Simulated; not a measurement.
# Zr2SbN2, a composed functional: a self-consistent calculation at fixed positions

Program: an electronic-structure code (development build), plane waves with its own PAW datasets. The cell is a known structure type with other elements put in, at an estimated volume. It was generated, and needn't be a real material.

## Input

Lengths are in Å, energies in eV and positions fractional. Keys for the starting density, mixing and convergence are left out.

```yaml
crystal:
  lattice:
    - [1.85379, 3.210856, 0.0]
    - [-1.85379, 3.210856, 0.0]
    - [0.0, 0.0, 6.594452]
  atoms:
    - { symbol: Zr, position: [0.6667, 0.6666, 0.2793] }
    - { symbol: Zr, position: [0.3333, 0.3334, 0.7207] }
    - { symbol: Sb, position: [0.0, 0.0, 0.0] }
    - { symbol: "N", position: [0.6667, 0.6666, 0.6287] }
    - { symbol: "N", position: [0.3333, 0.3334, 0.3713] }
kpoints:
  mp_grid: { grid: [6, 6, 3], shift: [0.0, 0.0, 0.5] }
magnetization:
  spin_polarized: false
scf:
  occupations: { method: fermi_dirac }
  lower_state_search: "off"
hamiltonian:
  pseudopotentials: { kind: paw }
  xc:
    exchange: { pbe: { weight: 1.0, kappa: 1.113, mu: 0.1062 } }
    correlation: pbe
basis:
  ecutwfc: 420
```

## Result

- Free energy: -15361.8379 eV per cell, -3072.3676 eV per atom (its zero depends on the PAW datasets)
- Energy extrapolated to zero smearing: -15361.8057 eV per cell
- Valence electrons: 49
- k-points at the start of the run: 34
- Spin: not polarised

Electrons near each atom are the smooth valence density's integral over a sphere (radii in Å: Zr 1.40, Sb 1.40, N 1.02). The spheres may overlap, only waves up to 11 Å⁻¹ are summed, and the values aren't ionic charges.

| Atom | Electrons |
|---|---|
| Zr 1 | 10.23 |
| Zr 2 | 10.23 |
| Sb 3 | 13.51 |
| N 4 | 4.81 |
| N 5 | 4.81 |

Long-wave Fourier components of the smooth valence density, as its integral over the cell times exp(-iG·r), in electrons:

| h k l | d, Å | Re | Im |
|---|---|---|---|
| 0 0 1 | 6.595 | 3.07 | 0.00 |
| 0 0 2 | 3.297 | -2.90 | 0.00 |
| 0 1 0 | 3.211 | -0.60 | 0.00 |
| 1 0 0 | 3.211 | -0.59 | 0.00 |
| 1 1 0 | 3.211 | -0.59 | 0.00 |
| 0 1 1 | 2.887 | 17.3 | 0.00 |
| 0 1 -1 | 2.887 | 6.58 | 0.00 |
| 1 0 1 | 2.887 | 17.3 | 0.00 |
| 1 0 -1 | 2.887 | 6.57 | 0.00 |
| 1 1 1 | 2.887 | 6.57 | 0.00 |
| 1 1 -1 | 2.887 | 17.3 | 0.00 |
| 0 1 2 | 2.300 | 12.7 | 0.00 |
| 0 1 -2 | 2.300 | 8.92 | 0.00 |
| 1 0 2 | 2.300 | 12.7 | 0.00 |

This state isn't known to be the ground state.
